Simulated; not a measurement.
# Ag2C3, PBE: a self-consistent calculation at fixed positions

Program: an electronic-structure code (development build), plane waves with its own PAW datasets. The cell is disordered. It was generated, and needn't be a real material.

## Input

Lengths are in Å, energies in eV and positions fractional. Keys for the starting density, mixing and convergence are left out.

```yaml
crystal:
  lattice:
    - [4.774163, -0.714911, -1.443094]
    - [-0.854624, 3.951981, 0.224327]
    - [0.268936, 0.448852, 3.880259]
  atoms:
    - { symbol: Ag, position: [0.568052, 0.683018, 0.313746] }
    - { symbol: Ag, position: [0.164021, 0.039578, 0.504672] }
    - { symbol: C, position: [0.658916, 0.057964, 0.777944] }
    - { symbol: C, position: [0.165948, 0.492884, 0.840925] }
    - { symbol: C, position: [0.813314, 0.545615, 0.915737] }
kpoints:
  mp_grid: { grid: [4, 5, 5], shift: [0.5, 0.5, 0.0] }
magnetization:
  spin_polarized: false
scf:
  occupations: { method: fermi_dirac }
  lower_state_search: "off"
hamiltonian:
  pseudopotentials: { kind: paw }
  xc: pbe
basis:
  ecutwfc: 420
```

## Result

- Free energy: -15921.2891 eV per cell, -3184.2578 eV per atom (its zero depends on the PAW datasets)
- Energy extrapolated to zero smearing: -15921.2540 eV per cell
- Valence electrons: 50
- k-points at the start of the run: 50
- Spin: not polarised

Electrons near each atom are the smooth valence density's integral over a sphere (radii in Å: Ag 1.40, C 1.06). The spheres may overlap, only waves up to 11 Å⁻¹ are summed, and the values aren't ionic charges.

| Atom | Electrons |
|---|---|
| Ag 1 | 18.02 |
| Ag 2 | 17.95 |
| C 3 | 3.20 |
| C 4 | 3.22 |
| C 5 | 3.24 |

Long-wave Fourier components of the smooth valence density, as its integral over the cell times exp(-iG·r), in electrons:

| h k l | d, Å | Re | Im |
|---|---|---|---|
| 1 0 0 | 4.620 | -5.15 | -4.21 |
| 0 0 1 | 3.795 | -15.8 | -6.49 |
| 0 1 0 | 3.776 | 5.28 | 9.29 |
| 1 -1 0 | 3.558 | 16.9 | 0.66 |
| 1 0 -1 | 3.263 | -5.02 | -1.13 |
| 1 -1 -1 | 2.943 | -19.4 | 15.8 |
| 0 1 1 | 2.784 | -1.51 | 3.06 |
| 1 0 1 | 2.686 | 2.80 | 18.9 |
| 0 1 -1 | 2.580 | -21.1 | -4.73 |
| 1 1 0 | 2.540 | 0.62 | -19.6 |
| 1 -1 1 | 2.348 | -5.75 | -4.53 |
| 2 -1 0 | 2.347 | -10.1 | -13.8 |
| 2 0 0 | 2.310 | -0.55 | -17.9 |
| 2 -1 -1 | 2.261 | 9.02 | 0.69 |

This state isn't known to be the ground state.
